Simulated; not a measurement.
# Fe2Cr4O8, PBE +U: a self-consistent calculation at fixed positions

Program: an electronic-structure code (development build), plane waves with its own PAW datasets. The cell is a known structure type with other elements put in, at an estimated volume. It was generated, and needn't be a real material.

## Input

Lengths are in Å, energies in eV and positions fractional. Keys for the starting density, mixing and convergence are left out.

```yaml
crystal:
  lattice:
    - [0.0, 4.18031897, 4.18031897]
    - [4.18031897, 0.0, 4.18031897]
    - [4.18031897, 4.18031897, 0.0]
  atoms:
    - { symbol: Fe, position: [0.125, 0.125, 0.125] }
    - { symbol: Fe, position: [0.875, 0.875, 0.875] }
    - { symbol: Cr, position: [0.5, 0.5, 0.5] }
    - { symbol: Cr, position: [0.0, 0.5, 0.5] }
    - { symbol: Cr, position: [0.5, 0.5, 0.0] }
    - { symbol: Cr, position: [0.5, 0.0, 0.5] }
    - { symbol: O, position: [0.2648, 0.2648, 0.2648] }
    - { symbol: O, position: [0.2944, 0.7352, 0.7352] }
    - { symbol: O, position: [0.2648, 0.2648, 0.7056] }
    - { symbol: O, position: [0.7352, 0.2944, 0.7352] }
    - { symbol: O, position: [0.7056, 0.2648, 0.2648] }
    - { symbol: O, position: [0.7352, 0.7352, 0.7352] }
    - { symbol: O, position: [0.2648, 0.7056, 0.2648] }
    - { symbol: O, position: [0.7352, 0.7352, 0.2944] }
kpoints:
  mp_grid: { grid: [4, 4, 4], shift: [0.0, 0.0, 0.0] }
magnetization:
  spin_polarized: true
scf:
  occupations: { method: fermi_dirac, width: 0.0814 }
hamiltonian:
  pseudopotentials: { kind: paw }
  xc: pbe
  hubbard:
    projectors: all-electron-ortho-atomic
    sites:
      - { species: Cr, l: d, u_eff: 1.48 }
      - { species: Fe, l: d, u_eff: 5.16 }
basis:
  ecutwfc: 420
```

## Result

- Free energy: -27009.4562 eV per cell, -1929.2469 eV per atom (its zero depends on the PAW datasets)
- Energy extrapolated to zero smearing: -27009.4562 eV per cell
- Valence electrons: 136
- k-points at the start of the run: 36 (the crystal's symmetry wasn't imposed)
- Spin: collinear
- Total spin moment of the cell: about 4.0 μB

Electrons near each atom are the smooth valence density's integral over a sphere (radii in Å: Fe 1.40, Cr 1.40, O 0.95). The spheres may overlap, only waves up to 11 Å⁻¹ are summed, and the values aren't ionic charges. The spin moments are the program's own, from other spheres that don't overlap.

| Atom | Electrons | Spin moment, μB |
|---|---|---|
| Fe 1 | 15.46 | -3.31 |
| Fe 2 | 15.46 | -3.31 |
| Cr 3 | 14.25 | 2.40 |
| Cr 4 | 14.25 | 2.40 |
| Cr 5 | 14.25 | 2.40 |
| Cr 6 | 14.25 | 2.40 |
| O 7 | 5.79 | -0.02 |
| O 8 | 5.79 | -0.02 |
| O 9 | 5.79 | -0.02 |
| O 10 | 5.79 | -0.02 |
| O 11 | 5.79 | -0.02 |
| O 12 | 5.79 | -0.02 |
| O 13 | 5.79 | -0.02 |
| O 14 | 5.79 | -0.02 |

Long-wave Fourier components of the smooth valence density, as its integral over the cell times exp(-iG·r), in electrons:

| h k l | d, Å | Re | Im |
|---|---|---|---|
| 0 0 1 | 4.827 | -9.97 | 0.00 |
| 0 1 0 | 4.827 | -9.97 | 0.00 |
| 1 0 0 | 4.827 | -9.97 | 0.00 |
| 1 1 1 | 4.827 | 9.97 | 0.00 |
| 0 1 -1 | 2.956 | 23.5 | 0.00 |
| 1 0 -1 | 2.956 | 23.7 | 0.00 |
| 1 1 2 | 2.956 | -23.7 | 0.00 |
| 1 2 1 | 2.956 | -23.7 | 0.00 |
| 1 -1 0 | 2.956 | 23.7 | 0.00 |
| 2 1 1 | 2.956 | -23.5 | 0.00 |
| 0 1 2 | 2.521 | -29.5 | 0.00 |
| 0 2 1 | 2.521 | -29.5 | 0.00 |
| 1 0 2 | 2.521 | -29.3 | 0.00 |
| 1 1 -1 | 2.521 | 29.3 | 0.00 |

This state isn't known to be the ground state.
